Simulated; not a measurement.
# Eu4Te3Se, r2SCAN +U: a self-consistent calculation at fixed positions

Program: an electronic-structure code (development build), plane waves with its own PAW datasets. The cell is a crystal's, with a point defect. It was generated, and needn't be a real material.

## Input

Lengths are in Å, energies in eV and positions fractional. Keys for the starting density, mixing and convergence are left out.

```yaml
crystal:
  lattice:
    - [-3.318782, 3.308359, 6.603198]
    - [3.300387, -3.305697, 6.592669]
    - [3.304387, 3.30183, -0.003933]
  atoms:
    - { symbol: Eu, position: [0.016437, 0.025555, 0.974096] }
    - { symbol: Eu, position: [0.954095, 0.520263, 0.374097] }
    - { symbol: Eu, position: [0.501534, 0.986034, 0.556974] }
    - { symbol: Eu, position: [0.536159, 0.480932, 0.976707] }
    - { symbol: Te, position: [0.259043, 0.199264, 0.99501] }
    - { symbol: Se, position: [0.251612, 0.770852, 0.531766] }
    - { symbol: Te, position: [0.738538, 0.237517, 0.458553] }
    - { symbol: Te, position: [0.741276, 0.762401, 0.054808] }
kpoints:
  mp_grid: { grid: [3, 3, 4], shift: [0.0, 0.5, 0.5] }
magnetization:
  spin_polarized: false
scf:
  occupations: { method: fermi_dirac }
hamiltonian:
  pseudopotentials: { kind: paw }
  xc: r2scan
  hubbard:
    projectors: all-electron-ortho-atomic
    sites: [{ species: Eu, l: f, u_eff: 6.42 }]
basis:
  ecutwfc: 500
```

## Result

- Free energy: -61560.1814 eV per cell, -7695.0227 eV per atom (its zero depends on the PAW datasets)
- Energy extrapolated to zero smearing: -61559.9655 eV per cell
- Valence electrons: 132
- k-points at the start of the run: 18
- Spin: not polarised

Electrons near each atom are the smooth valence density's integral over a sphere (radii in Å: Eu 1.40, Te 1.40, Se 1.40). The spheres may overlap, only waves up to 11 Å⁻¹ are summed, and the values aren't ionic charges.

| Atom | Electrons |
|---|---|
| Eu 1 | 14.61 |
| Eu 2 | 14.71 |
| Eu 3 | 14.59 |
| Eu 4 | 14.57 |
| Te 5 | 14.29 |
| Se 6 | 14.98 |
| Te 7 | 14.23 |
| Te 8 | 14.35 |

Eigenvalues of the Hubbard occupation matrices (for one spin):

- Eu 1 4f: 0.00 0.00 0.00 0.15 1.00 1.00 1.00
- Eu 2 4f: 0.00 0.00 0.00 0.15 1.00 1.00 1.00
- Eu 3 4f: 0.00 0.00 0.01 0.12 1.00 1.00 1.00
- Eu 4 4f: 0.00 0.00 0.00 0.18 1.00 1.00 1.00

Long-wave Fourier components of the smooth valence density, as its integral over the cell times exp(-iG·r), in electrons:

| h k l | d, Å | Re | Im |
|---|---|---|---|
| 1 0 0 | 7.641 | -3.15 | 5.88 |
| 0 1 0 | 7.625 | 8.79 | 0.05 |
| 1 1 0 | 6.598 | 0.37 | -12.3 |
| 1 -1 0 | 4.679 | -1.51 | -12.2 |
| 0 0 1 | 4.671 | 3.37 | -5.10 |
| 1 0 -1 | 3.988 | -9.01 | 11.2 |
| 2 1 0 | 3.984 | -5.42 | -6.29 |
| 0 1 -1 | 3.984 | -0.90 | -19.3 |
| 1 0 1 | 3.983 | 15.1 | -11.9 |
| 0 1 1 | 3.983 | -0.95 | 5.79 |
| 1 2 0 | 3.977 | -2.42 | -7.31 |
| 2 0 0 | 3.821 | -3.95 | -2.64 |
| 1 1 -1 | 3.816 | -4.51 | -15.3 |
| 0 2 0 | 3.812 | 0.64 | -5.29 |

This state isn't known to be the ground state.
